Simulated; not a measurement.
# Bi2Fe2O6Si2Ru2Er, a composed functional: a self-consistent calculation at fixed positions

Program: an electronic-structure code (development build), plane waves with its own PAW datasets. The cell is a stack of two films. It was generated, and needn't be a real material.

## Input

Lengths are in Å, energies in eV and positions fractional. Keys for the starting density, mixing and convergence are left out.

```yaml
crystal:
  lattice:
    - [5.799198, 0.111362, 0.073541]
    - [0.134894, 6.799234, -0.185096]
    - [0.08271, -0.171863, 6.467796]
  atoms:
    - { symbol: Bi, position: [0.933218, 0.980251, 0.212353] }
    - { symbol: Bi, position: [0.933103, 0.499283, 0.221608] }
    - { symbol: Fe, position: [0.441423, 0.69906, 0.156823] }
    - { symbol: Fe, position: [0.443205, 0.213138, 0.148924] }
    - { symbol: O, position: [0.725947, 0.720268, 0.355045] }
    - { symbol: O, position: [0.374031, 0.951161, 0.107085] }
    - { symbol: O, position: [0.202001, 0.654261, 0.412068] }
    - { symbol: O, position: [0.500441, 0.448895, 0.104439] }
    - { symbol: O, position: [0.652299, 0.162615, 0.414574] }
    - { symbol: O, position: [0.134923, 0.219687, 0.342532] }
    - { symbol: Si, position: [0.717021, 0.423043, 0.886273] }
    - { symbol: Si, position: [0.097432, 0.925331, 0.707929] }
    - { symbol: Ru, position: [0.788848, 0.179803, 0.62792] }
    - { symbol: Ru, position: [0.787331, 0.681604, 0.623913] }
    - { symbol: Er, position: [0.287916, 0.425809, 0.631653] }
kpoints:
  mp_grid: { grid: [3, 3, 3], shift: [0.0, 0.5, 0.0] }
magnetization:
  spin_polarized: false
scf:
  occupations: { method: cold, width: 0.0164 }
  lower_state_search: "off"
hamiltonian:
  pseudopotentials: { kind: paw }
  xc:
    exchange: { pbe: { weight: 1.0, kappa: 0.979, mu: 0.2299 } }
    correlation: lyp
basis:
  ecutwfc: 420
```

## Result

- Free energy: -62332.5063 eV per cell, -4155.5004 eV per atom (its zero depends on the PAW datasets)
- Energy extrapolated to zero smearing: -62332.5063 eV per cell
- Valence electrons: 160
- k-points at the start of the run: 14
- Spin: not polarised

Electrons near each atom are the smooth valence density's integral over a sphere (radii in Å: Bi 1.40, Fe 1.40, O 0.95, Si 1.40, Ru 1.40, Er 1.40). The spheres may overlap, only waves up to 11 Å⁻¹ are summed, and the values aren't ionic charges.

| Atom | Electrons |
|---|---|
| Bi 1 | 12.71 |
| Bi 2 | 13.01 |
| Fe 3 | 16.50 |
| Fe 4 | 16.54 |
| O 5 | 5.86 |
| O 6 | 5.67 |
| O 7 | 5.60 |
| O 8 | 5.93 |
| O 9 | 5.95 |
| O 10 | 5.63 |
| Si 11 | 3.91 |
| Si 12 | 2.99 |
| Ru 13 | 16.11 |
| Ru 14 | 15.35 |
| Er 15 | 19.98 |

Long-wave Fourier components of the smooth valence density, as its integral over the cell times exp(-iG·r), in electrons:

| h k l | d, Å | Re | Im |
|---|---|---|---|
| 0 1 0 | 6.788 | -19.0 | -7.85 |
| 0 0 1 | 6.459 | -17.1 | -31.1 |
| 1 0 0 | 5.794 | -9.01 | 5.63 |
| 0 1 -1 | 4.812 | 2.31 | 13.2 |
| 0 1 1 | 4.557 | 16.0 | -6.19 |
| 1 1 0 | 4.497 | -0.34 | 17.0 |
| 1 0 1 | 4.372 | -26.1 | -2.26 |
| 1 -1 0 | 4.322 | 12.9 | 8.05 |
| 1 0 -1 | 4.256 | -13.2 | -18.2 |
| 1 1 -1 | 3.717 | 17.3 | -18.2 |
| 1 -1 1 | 3.687 | -11.0 | -10.5 |
| 1 1 1 | 3.665 | -5.52 | -15.0 |
| 1 -1 -1 | 3.504 | 3.65 | -19.1 |
| 0 2 0 | 3.394 | -11.0 | -18.4 |

This state isn't known to be the ground state.
